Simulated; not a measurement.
# GdO2Rb, a composed functional: a self-consistent calculation at fixed positions

Program: an electronic-structure code (development build), plane waves with its own PAW datasets. The cell matches entry 1534332 of the Crystallography Open Database, at 1.024 times its volume per atom.

## Input

Lengths are in Å, energies in eV and positions fractional. Keys for the starting density, mixing and convergence are left out.

```yaml
crystal:
  lattice:
    - [3.575916, 0.0, 0.0]
    - [-1.787958, 3.096836, 0.0]
    - [-1.787958, 1.032279, 6.578022]
  atoms:
    - { symbol: Gd, position: [0.5, 0.5, 0.5], spin: 7.0 }
    - { symbol: O, position: [0.22, 0.78, 0.66], spin: 0.0 }
    - { symbol: O, position: [0.78, 0.22, 0.34], spin: 0.0 }
    - { symbol: Rb, position: [0.0, 0.0, 0.0], spin: 0.0 }
kpoints:
  mp_grid: { grid: [4, 4, 2], shift: [0, 0, 0] }
magnetization:
  spin_polarized: true
scf:
  occupations: { method: cold, width: 0.1769 }
hamiltonian:
  pseudopotentials: { kind: paw }
  xc:
    exchange: pbe
    correlation: pbe
    exx: { coeff: 0.382, omega: 0.177 }
basis:
  ecutwfc: 420
```

## Result

The hybrid ran on the mesh above. Its free energy and density were then corrected to a 6×6×3 mesh, by adding the change that a PBE run showed between the two meshes.

- Free energy: -13747.3929 eV per cell, -3436.8482 eV per atom (its zero depends on the PAW datasets)
- Valence electrons: 39
- k-points at the start of the run: 14
- Spin: collinear
- Total spin moment of the cell: about 7.0 μB

Electrons near each atom are the smooth valence density's integral over a sphere (radii in Å: Gd 1.40, O 0.95, Rb 1.40). The spheres may overlap, only waves up to 11 Å⁻¹ are summed, and the values aren't ionic charges. The spin moments are the program's own, from other spheres that don't overlap.

| Atom | Electrons | Spin moment, μB |
|---|---|---|
| Gd 1 | 15.80 | 6.89 |
| O 2 | 5.73 | -0.02 |
| O 3 | 5.73 | -0.02 |
| Rb 4 | 7.49 | 0.00 |

Long-wave Fourier components of the smooth valence density, as its integral over the cell times exp(-iG·r), in electrons:

| h k l | d, Å | Re | Im |
|---|---|---|---|
| 0 0 1 | 6.578 | -14.6 | 0.00 |
| 0 0 2 | 3.289 | 11.6 | 0.00 |
| 0 1 0 | 3.059 | -4.50 | 0.00 |
| 1 0 0 | 3.059 | -4.50 | 0.00 |
| 1 -1 -1 | 3.059 | -4.50 | 0.00 |
| 0 1 1 | 2.955 | 5.81 | 0.00 |
| 1 0 -1 | 2.955 | 5.81 | 0.00 |
| 1 -1 0 | 2.955 | 5.81 | 0.00 |
| 0 1 -1 | 2.623 | 18.8 | 0.00 |
| 1 0 1 | 2.623 | 18.8 | 0.00 |
| 1 -1 -2 | 2.623 | 18.8 | 0.00 |
| 0 1 2 | 2.436 | 0.69 | 0.00 |
| 1 -1 1 | 2.436 | 0.69 | 0.00 |
| 1 0 -2 | 2.436 | 0.69 | 0.00 |

This state isn't known to be the ground state.
